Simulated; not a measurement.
# O8Na4Cu4, a composed functional: a self-consistent calculation at fixed positions

Program: an electronic-structure code (development build), plane waves with its own PAW datasets. The cell is a slab in vacuum. It was generated, and needn't be a real material.

## Input

Lengths are in Å, energies in eV and positions fractional. Keys for the starting density, mixing and convergence are left out.

```yaml
crystal:
  lattice:
    - [3.452629, 0.0, 0.0]
    - [1.07899, 2.486788, 0.0]
    - [0.0, 0.0, 36.45075127]
  atoms:
    - { symbol: O, position: [0.93447, 0.418047, 0.29589517], spin: 0.0 }
    - { symbol: O, position: [0.914216, 0.023695, 0.43870936], spin: 0.0 }
    - { symbol: O, position: [0.894364, 0.647867, 0.58220914], spin: 0.0 }
    - { symbol: O, position: [0.929569, 0.202422, 0.72563695], spin: 0.0 }
    - { symbol: O, position: [0.058201, 0.309858, 0.23319135], spin: 0.0 }
    - { symbol: O, position: [0.088085, 0.936374, 0.37398105], spin: 0.0 }
    - { symbol: O, position: [0.081531, 0.512231, 0.5160755], spin: 0.0 }
    - { symbol: O, position: [0.098152, 0.138439, 0.66035408], spin: 0.0 }
    - { symbol: Na, position: [0.50409, 0.156889, 0.33999472], spin: 0.0 }
    - { symbol: Na, position: [0.528996, 0.770329, 0.47822474], spin: 0.0 }
    - { symbol: Na, position: [0.512938, 0.361254, 0.62157873], spin: 0.0 }
    - { symbol: Na, position: [0.507361, 0.989723, 0.76680865], spin: 0.0 }
    - { symbol: Cu, position: [0.972189, 0.877777, 0.26593937], spin: 1.0 }
    - { symbol: Cu, position: [0.99018, 0.512451, 0.40511796], spin: 1.0 }
    - { symbol: Cu, position: [0.989633, 0.047545, 0.54649544], spin: 1.0 }
    - { symbol: Cu, position: [0.013667, 0.720594, 0.69333462], spin: 1.0 }
kpoints:
  mp_grid: { grid: [6, 7, 1], shift: [0.5, 0.0, 0.0] }
magnetization:
  spin_polarized: true
scf:
  occupations: { method: gaussian, width: 0.1413 }
hamiltonian:
  pseudopotentials: { kind: paw }
  xc: { exchange: { slater: 0.38, pbe: 0.62 }, correlation: pbesol }
efield:
  axis: 3
  dipole_correction: true
basis:
  ecutwfc: 420
```

## Result

- Free energy: -36754.4819 eV per cell, -2297.1551 eV per atom (its zero depends on the PAW datasets)
- Energy extrapolated to zero smearing: -36754.4642 eV per cell
- Valence electrons: 160
- k-points at the start of the run: 21
- Spin: collinear
- Total spin moment of the cell: about 0.6 μB

Electrons near each atom are the smooth valence density's integral over a sphere (radii in Å: O 0.95, Na 1.40, Cu 1.40). The spheres may overlap, only waves up to 11 Å⁻¹ are summed, and the values aren't ionic charges. The spin moments are the program's own, from other spheres that don't overlap.

| Atom | Electrons | Spin moment, μB |
|---|---|---|
| O 1 | 5.73 | 0.04 |
| O 2 | 5.63 | 0.00 |
| O 3 | 5.59 | 0.00 |
| O 4 | 5.69 | 0.00 |
| O 5 | 5.46 | 0.30 |
| O 6 | 5.71 | 0.00 |
| O 7 | 5.70 | 0.00 |
| O 8 | 5.65 | 0.00 |
| Na 9 | 8.57 | 0.00 |
| Na 10 | 8.53 | 0.00 |
| Na 11 | 8.54 | 0.00 |
| Na 12 | 8.35 | 0.00 |
| Cu 13 | 20.33 | 0.13 |
| Cu 14 | 20.06 | 0.00 |
| Cu 15 | 19.92 | 0.00 |
| Cu 16 | 20.10 | 0.00 |

Long-wave Fourier components of the smooth valence density, as its integral over the cell times exp(-iG·r), in electrons:

| h k l | d, Å | Re | Im |
|---|---|---|---|
| 0 0 1 | 36.451 | -87.7 | -3.61 |
| 0 0 2 | 18.225 | -19.5 | 0.51 |
| 0 0 3 | 12.150 | 24.9 | 1.63 |
| 0 0 4 | 9.113 | 20.1 | 3.61 |
| 0 0 5 | 7.290 | -11.7 | -2.16 |
| 0 0 6 | 6.075 | -24.3 | -18.6 |
| 0 0 7 | 5.207 | 21.4 | 37.4 |
| 0 0 8 | 4.556 | 1.19 | -24.5 |
| 0 0 9 | 4.050 | -3.30 | -5.52 |
| 0 0 10 | 3.645 | -2.01 | 10.1 |
| 0 0 11 | 3.314 | -0.52 | 10.9 |
| 1 0 0 | 3.167 | 63.0 | 5.48 |
| 1 0 1 | 3.155 | -33.0 | -15.8 |
| 1 0 -1 | 3.155 | -37.1 | 9.00 |

This state isn't known to be the ground state.
